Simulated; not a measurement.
# TmRh2Ge2, PBE: a self-consistent calculation at fixed positions

Program: an electronic-structure code (development build), plane waves with its own PAW datasets. The cell is strained, with displaced atoms. It was generated, and needn't be a real material.

## Input

Lengths are in Å, energies in eV and positions fractional. Keys for the starting density, mixing and convergence are left out.

```yaml
crystal:
  lattice:
    - [-0.05364, 4.164524, 0.045171]
    - [4.14373, -0.05364, 0.033257]
    - [2.00359, 1.999137, -5.094778]
  atoms:
    - { symbol: Tm, position: [0.987541, 0.011689, 0.012435] }
    - { symbol: Rh, position: [0.751453, 0.248425, 0.521049] }
    - { symbol: Rh, position: [0.218356, 0.707709, 0.516737] }
    - { symbol: Ge, position: [0.353178, 0.382772, 0.241932] }
    - { symbol: Ge, position: [0.651823, 0.599364, 0.723307] }
kpoints:
  mp_grid: { grid: [5, 5, 4], shift: [0.5, 0.0, 0.0] }
magnetization:
  spin_polarized: false
scf:
  occupations: { method: fermi_dirac }
  lower_state_search: "off"
hamiltonian:
  pseudopotentials: { kind: paw }
  xc: pbe
basis:
  ecutwfc: 420
```

## Result

- Free energy: -34310.0959 eV per cell, -6862.0192 eV per atom (its zero depends on the PAW datasets)
- Energy extrapolated to zero smearing: -34309.8924 eV per cell
- Valence electrons: 85
- k-points at the start of the run: 51
- Spin: not polarised

Electrons near each atom are the smooth valence density's integral over a sphere (radii in Å: Tm 1.40, Rh 1.40, Ge 1.40). The spheres may overlap, only waves up to 11 Å⁻¹ are summed, and the values aren't ionic charges.

| Atom | Electrons |
|---|---|
| Tm 1 | 20.87 |
| Rh 2 | 16.67 |
| Rh 3 | 16.59 |
| Ge 4 | 13.30 |
| Ge 5 | 13.90 |

Long-wave Fourier components of the smooth valence density, as its integral over the cell times exp(-iG·r), in electrons:

| h k l | d, Å | Re | Im |
|---|---|---|---|
| 0 0 1 | 5.133 | -10.4 | 1.73 |
| 1 0 0 | 3.888 | 7.53 | 1.85 |
| 0 1 0 | 3.864 | -2.45 | -2.75 |
| 1 0 1 | 3.828 | -1.96 | -1.49 |
| 0 1 1 | 3.820 | 8.66 | -4.72 |
| 1 -1 0 | 2.975 | 12.8 | 1.93 |
| 1 1 1 | 2.899 | 14.1 | -0.60 |
| 1 0 -1 | 2.672 | 27.8 | 0.02 |
| 0 1 -1 | 2.660 | 28.9 | -0.02 |
| 0 1 2 | 2.617 | 25.6 | 1.07 |
| 1 0 2 | 2.615 | 28.7 | 0.95 |
| 1 -1 -1 | 2.579 | 27.1 | 5.70 |
| 1 -1 1 | 2.570 | 36.0 | -1.77 |
| 0 0 2 | 2.566 | 14.8 | -10.4 |

This state isn't known to be the ground state.
